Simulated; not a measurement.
# Sc5Pd4Si6, a composed functional: a self-consistent calculation at fixed positions

Program: an electronic-structure code (development build), plane waves with its own PAW datasets. The cell is a slab in vacuum. It was generated, and needn't be a real material.

## Input

Lengths are in Å, energies in eV and positions fractional. Keys for the starting density, mixing and convergence are left out.

```yaml
crystal:
  lattice:
    - [9.224273, 0.0, 0.0]
    - [4.664187, -8.481228, 0.0]
    - [0.0, 0.0, 19.28890595]
  atoms:
    - { symbol: Sc, position: [0.91326, 0.188049, 0.51930105] }
    - { symbol: Sc, position: [0.205015, 0.59779, 0.49094883] }
    - { symbol: Sc, position: [0.608446, 0.801529, 0.54439506] }
    - { symbol: Sc, position: [0.663688, 0.03132, 0.44479329] }
    - { symbol: Sc, position: [0.316063, 0.033279, 0.44308903] }
    - { symbol: Pd, position: [0.416128, 0.694239, 0.44102143] }
    - { symbol: Pd, position: [0.882937, 0.706044, 0.44535128] }
    - { symbol: Pd, position: [0.547834, 0.370602, 0.4428933] }
    - { symbol: Pd, position: [0.086511, 0.369117, 0.44066781] }
    - { symbol: Si, position: [0.627415, 0.501094, 0.52843062] }
    - { symbol: Si, position: [0.864569, 0.504621, 0.5260997] }
    - { symbol: Si, position: [0.186035, 0.87935, 0.51300092] }
    - { symbol: Si, position: [0.927637, 0.879329, 0.50751236] }
    - { symbol: Si, position: [0.357939, 0.286435, 0.47841778] }
    - { symbol: Si, position: [0.453721, 0.096423, 0.55933219] }
kpoints:
  mp_grid: { grid: [3, 2, 1], shift: [0.0, 0.5, 0.0] }
magnetization:
  spin_polarized: false
scf:
  occupations: { method: fermi_dirac }
  lower_state_search: "off"
hamiltonian:
  pseudopotentials: { kind: paw }
  xc: { exchange: { rpw86: 0.6, slater: 0.4 }, correlation: lyp }
efield:
  axis: 3
  dipole_correction: true
  amplitude: 0.096
basis:
  ecutwfc: 420
```

## Result

- Free energy: -42065.0178 eV per cell, -2804.3345 eV per atom (its zero depends on the PAW datasets)
- Energy extrapolated to zero smearing: -42064.7994 eV per cell
- Valence electrons: 151
- k-points at the start of the run: 3
- Spin: not polarised

Electrons near each atom are the smooth valence density's integral over a sphere (radii in Å: Sc 1.40, Pd 1.40, Si 1.40). The spheres may overlap, only waves up to 11 Å⁻¹ are summed, and the values aren't ionic charges.

| Atom | Electrons |
|---|---|
| Sc 1 | 9.33 |
| Sc 2 | 9.56 |
| Sc 3 | 9.52 |
| Sc 4 | 9.61 |
| Sc 5 | 9.52 |
| Pd 6 | 17.27 |
| Pd 7 | 17.38 |
| Pd 8 | 17.33 |
| Pd 9 | 17.29 |
| Si 10 | 3.44 |
| Si 11 | 3.44 |
| Si 12 | 3.37 |
| Si 13 | 3.58 |
| Si 14 | 3.75 |
| Si 15 | 3.34 |

Long-wave Fourier components of the smooth valence density, as its integral over the cell times exp(-iG·r), in electrons:

| h k l | d, Å | Re | Im |
|---|---|---|---|
| 0 0 1 | 19.289 | -142 | -26.3 |
| 0 0 2 | 9.645 | 116 | 47.3 |
| 0 1 0 | 8.481 | -15.2 | 9.00 |
| 1 1 0 | 8.124 | -10.2 | 1.90 |
| 1 0 0 | 8.083 | -10.5 | 0.11 |
| 0 1 1 | 7.764 | 14.1 | -1.21 |
| 0 1 -1 | 7.764 | 14.3 | -16.0 |
| 1 1 1 | 7.487 | 13.0 | -0.12 |
| 1 1 -1 | 7.487 | 4.87 | -3.90 |
| 1 0 1 | 7.455 | 4.68 | 2.40 |
| 1 0 -1 | 7.455 | 13.5 | -2.71 |
| 0 0 3 | 6.430 | -79.8 | -59.5 |
| 0 1 2 | 6.369 | -11.4 | -5.92 |
| 0 1 -2 | 6.369 | -11.7 | 20.8 |

This state isn't known to be the ground state.
